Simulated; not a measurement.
# OsCs2F6, revPBE: a self-consistent calculation at fixed positions

Program: an electronic-structure code (development build), plane waves with its own PAW datasets. The cell is a known structure type with other elements put in, at an estimated volume. It was generated, and needn't be a real material.

## Input

Lengths are in Å, energies in eV and positions fractional. Keys for the starting density, mixing and convergence are left out.

```yaml
crystal:
  lattice:
    - [3.03131733, 5.25039551, 0.0]
    - [-3.03131733, 5.25039551, 0.0]
    - [0.0, 0.0, 4.86681894]
  atoms:
    - { symbol: Os, position: [0.0, 0.0, 0.5] }
    - { symbol: Cs, position: [0.6667, 0.6666, 0.20338] }
    - { symbol: Cs, position: [0.3333, 0.3334, 0.79662] }
    - { symbol: F, position: [0.15652, 0.15648, 0.2798] }
    - { symbol: F, position: [0.687, 0.15652, 0.2798] }
    - { symbol: F, position: [0.15648, 0.687, 0.2798] }
    - { symbol: F, position: [0.313, 0.84352, 0.7202] }
    - { symbol: F, position: [0.84352, 0.84348, 0.7202] }
    - { symbol: F, position: [0.84348, 0.313, 0.7202] }
kpoints:
  mp_grid: { grid: [4, 4, 4], shift: [0.0, 0.0, 0.0] }
magnetization:
  spin_polarized: false
scf:
  occupations: { method: fermi_dirac, width: 0.0432 }
  lower_state_search: "off"
hamiltonian:
  pseudopotentials: { kind: paw }
  xc: revpbe
basis:
  ecutwfc: 420
```

## Result

- Free energy: -27611.1061 eV per cell, -3067.9007 eV per atom (its zero depends on the PAW datasets)
- Energy extrapolated to zero smearing: -27611.0348 eV per cell
- Valence electrons: 76
- k-points at the start of the run: 24
- Spin: not polarised

Electrons near each atom are the smooth valence density's integral over a sphere (radii in Å: Os 1.40, Cs 1.40, F 0.96). The spheres may overlap, only waves up to 11 Å⁻¹ are summed, and the values aren't ionic charges.

| Atom | Electrons |
|---|---|
| Os 1 | 15.30 |
| Cs 2 | 6.73 |
| Cs 3 | 6.73 |
| F 4 | 6.73 |
| F 5 | 6.73 |
| F 6 | 6.73 |
| F 7 | 6.73 |
| F 8 | 6.73 |
| F 9 | 6.73 |

Long-wave Fourier components of the smooth valence density, as its integral over the cell times exp(-iG·r), in electrons:

| h k l | d, Å | Re | Im |
|---|---|---|---|
| 0 1 0 | 5.250 | 16.1 | 0.00 |
| 1 0 0 | 5.250 | 16.1 | 0.00 |
| 1 1 0 | 5.250 | 16.1 | 0.00 |
| 0 0 1 | 4.867 | -16.2 | 0.00 |
| 0 1 1 | 3.569 | -14.9 | 0.00 |
| 0 1 -1 | 3.569 | -11.1 | 0.00 |
| 1 0 1 | 3.569 | -14.9 | 0.00 |
| 1 0 -1 | 3.569 | -11.1 | 0.00 |
| 1 1 1 | 3.569 | -11.1 | 0.00 |
| 1 1 -1 | 3.569 | -14.9 | 0.00 |
| 1 2 0 | 3.031 | 4.50 | -0.01 |
| 1 -1 0 | 3.031 | 4.50 | -0.01 |
| 2 1 0 | 3.031 | 4.50 | 0.01 |
| 0 2 0 | 2.625 | -9.36 | 0.00 |

This state isn't known to be the ground state.
